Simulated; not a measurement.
# DyMn2Pb2, a composed functional +U: a self-consistent calculation at fixed positions

Program: an electronic-structure code (development build), plane waves with its own PAW datasets. The cell is a known structure type with other elements put in, at an estimated volume. It was generated, and needn't be a real material.

## Input

Lengths are in Å, energies in eV and positions fractional. Keys for the starting density, mixing and convergence are left out.

```yaml
crystal:
  lattice:
    - [4.675371, 0.0, 0.0]
    - [-2.337685, 4.048993, 0.0]
    - [0.0, 0.0, 7.691306]
  atoms:
    - { symbol: Dy, position: [0.0, 0.0, 0.0] }
    - { symbol: Mn, position: [0.3333, 0.6667, 0.62] }
    - { symbol: Mn, position: [0.6667, 0.3333, 0.38] }
    - { symbol: Pb, position: [0.3333, 0.6667, 0.26] }
    - { symbol: Pb, position: [0.6667, 0.3333, 0.74] }
kpoints:
  mp_grid: { grid: [5, 5, 3], shift: [0.0, 0.0, 0.0] }
magnetization:
  spin_polarized: false
scf:
  occupations: { method: fermi_dirac }
hamiltonian:
  pseudopotentials: { kind: paw }
  xc: { exchange: { rpw86: 0.33, pbe: 0.67 }, correlation: pbe }
  hubbard:
    projectors: all-electron-ortho-atomic
    sites:
      - { species: Dy, l: f, u: 7.94, j: 0.47 }
      - { species: Mn, l: d, u: 6.95, j: 0.77 }
basis:
  ecutwfc: 420
```

## Result

- Free energy: -42291.4737 eV per cell, -8458.2947 eV per atom (its zero depends on the PAW datasets)
- Energy extrapolated to zero smearing: -42291.4116 eV per cell
- Valence electrons: 78
- k-points at the start of the run: 38 (the crystal's symmetry wasn't imposed)
- Spin: not polarised

Electrons near each atom are the smooth valence density's integral over a sphere (radii in Å: Dy 1.40, Mn 1.40, Pb 1.40). The spheres may overlap, only waves up to 11 Å⁻¹ are summed, and the values aren't ionic charges.

| Atom | Electrons |
|---|---|
| Dy 1 | 17.87 |
| Mn 2 | 14.06 |
| Mn 3 | 14.08 |
| Pb 4 | 12.13 |
| Pb 5 | 12.14 |

Eigenvalues of the Hubbard occupation matrices (for one spin):

- Dy 1 4f: 0.00 0.00 0.99 0.99 1.00 1.00 1.00
- Mn 2 3d: 0.03 0.03 0.93 0.94 0.94
- Mn 3 3d: 0.03 0.03 0.92 0.95 0.95

Long-wave Fourier components of the smooth valence density, as its integral over the cell times exp(-iG·r), in electrons:

| h k l | d, Å | Re | Im |
|---|---|---|---|
| 0 0 1 | 7.691 | -3.81 | -0.04 |
| 0 1 0 | 4.049 | -6.58 | -0.03 |
| 1 0 0 | 4.049 | -6.58 | 0.03 |
| 1 -1 0 | 4.049 | -6.60 | -0.03 |
| 0 0 2 | 3.846 | -2.34 | 0.01 |
| 0 1 1 | 3.583 | 24.7 | -0.04 |
| 0 1 -1 | 3.583 | 21.4 | -0.01 |
| 1 0 1 | 3.583 | 21.4 | 0.01 |
| 1 0 -1 | 3.583 | 24.7 | 0.04 |
| 1 -1 1 | 3.583 | 24.7 | -0.04 |
| 1 -1 -1 | 3.583 | 21.4 | -0.01 |
| 0 1 2 | 2.788 | 34.0 | 0.04 |
| 0 1 -2 | 2.788 | 2.70 | 0.03 |
| 1 0 2 | 2.788 | 2.70 | -0.03 |

A later search on this cell and these settings reached a state 2.0 meV per atom lower, so the state above isn't the ground state.
